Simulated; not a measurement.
# O6CaBa2W, r2SCAN +U: a self-consistent calculation at fixed positions

Program: an electronic-structure code (development build), plane waves with its own PAW datasets. The cell matches entry 1529016 of the Crystallography Open Database, at 1.003 times its volume per atom.

## Input

Lengths are in Å, energies in eV and positions fractional. Keys for the starting density, mixing and convergence are left out.

```yaml
crystal:
  lattice:
    - [-2.96808566, 2.96808566, 4.20286936]
    - [2.96808566, -2.96808566, 4.20286936]
    - [2.96808566, 2.96808566, -4.20286936]
  atoms:
    - { symbol: O, position: [0.275, 0.211, 0.486] }
    - { symbol: O, position: [0.211, 0.725, 0.936] }
    - { symbol: O, position: [0.725, 0.789, 0.514] }
    - { symbol: O, position: [0.789, 0.275, 0.064] }
    - { symbol: Ca, position: [0.5, 0.5, 0.0] }
    - { symbol: Ba, position: [0.75, 0.25, 0.5] }
    - { symbol: Ba, position: [0.25, 0.75, 0.5] }
    - { symbol: W, position: [0.0, 0.0, 0.0] }
    - { symbol: O, position: [0.223, 0.223, 0.0] }
    - { symbol: O, position: [0.777, 0.777, 0.0] }
kpoints:
  mp_grid: { grid: [4, 4, 4], shift: [0.5, 0.5, 0.5] }
magnetization:
  spin_polarized: true
scf:
  occupations: { method: fermi_dirac }
hamiltonian:
  pseudopotentials: { kind: paw }
  xc: r2scan
  hubbard:
    projectors: all-electron-ortho-atomic
    sites: [{ species: W, l: d, u_eff: 0.82 }]
basis:
  ecutwfc: 500
```

## Result

- Free energy: -27572.6731 eV per cell, -2757.2673 eV per atom (its zero depends on the PAW datasets)
- Energy extrapolated to zero smearing: -27572.6731 eV per cell
- Valence electrons: 80
- k-points at the start of the run: 32 (the crystal's symmetry wasn't imposed)
- Spin: collinear, with every site's spin moment under 0.01 μB

Electrons near each atom are the smooth valence density's integral over a sphere (radii in Å: O 0.95, Ca 1.40, Ba 1.40, W 1.40). The spheres may overlap, only waves up to 11 Å⁻¹ are summed, and the values aren't ionic charges.

| Atom | Electrons |
|---|---|
| O 1 | 5.71 |
| O 2 | 5.71 |
| O 3 | 5.71 |
| O 4 | 5.71 |
| Ca 5 | 8.94 |
| Ba 6 | 7.36 |
| Ba 7 | 7.36 |
| W 8 | 12.96 |
| O 9 | 5.78 |
| O 10 | 5.78 |

Eigenvalues of the Hubbard occupation matrices (spin up; spin down):

- W 8 5d: 0.34 0.35 0.35 0.40 0.41; 0.34 0.35 0.35 0.40 0.41

Long-wave Fourier components of the smooth valence density, as the integral over the cell of the density times exp(-iG·r), in electrons:

| h k l | d, Å | Re | Im |
|---|---|---|---|
| 0 1 0 | 4.849 | 5.42 | 0.00 |
| 0 1 -1 | 4.849 | 5.42 | 0.00 |
| 1 0 0 | 4.849 | 5.42 | 0.00 |
| 1 0 -1 | 4.849 | 5.42 | 0.00 |
| 1 1 -1 | 4.203 | 17.0 | 0.00 |
| 0 0 1 | 4.197 | 15.4 | 0.00 |
| 1 -1 0 | 4.197 | 15.4 | 0.00 |
| 0 2 -1 | 2.970 | 10.1 | 0.00 |
| 1 1 0 | 2.970 | 10.1 | 0.00 |
| 1 1 -2 | 2.970 | 10.1 | 0.00 |
| 2 0 -1 | 2.970 | 10.1 | 0.00 |
| 1 -1 1 | 2.968 | 11.8 | 0.00 |
| 1 -1 -1 | 2.968 | 11.8 | 0.00 |
| 1 2 -2 | 2.534 | -2.39 | 0.00 |

This state isn't known to be the ground state.
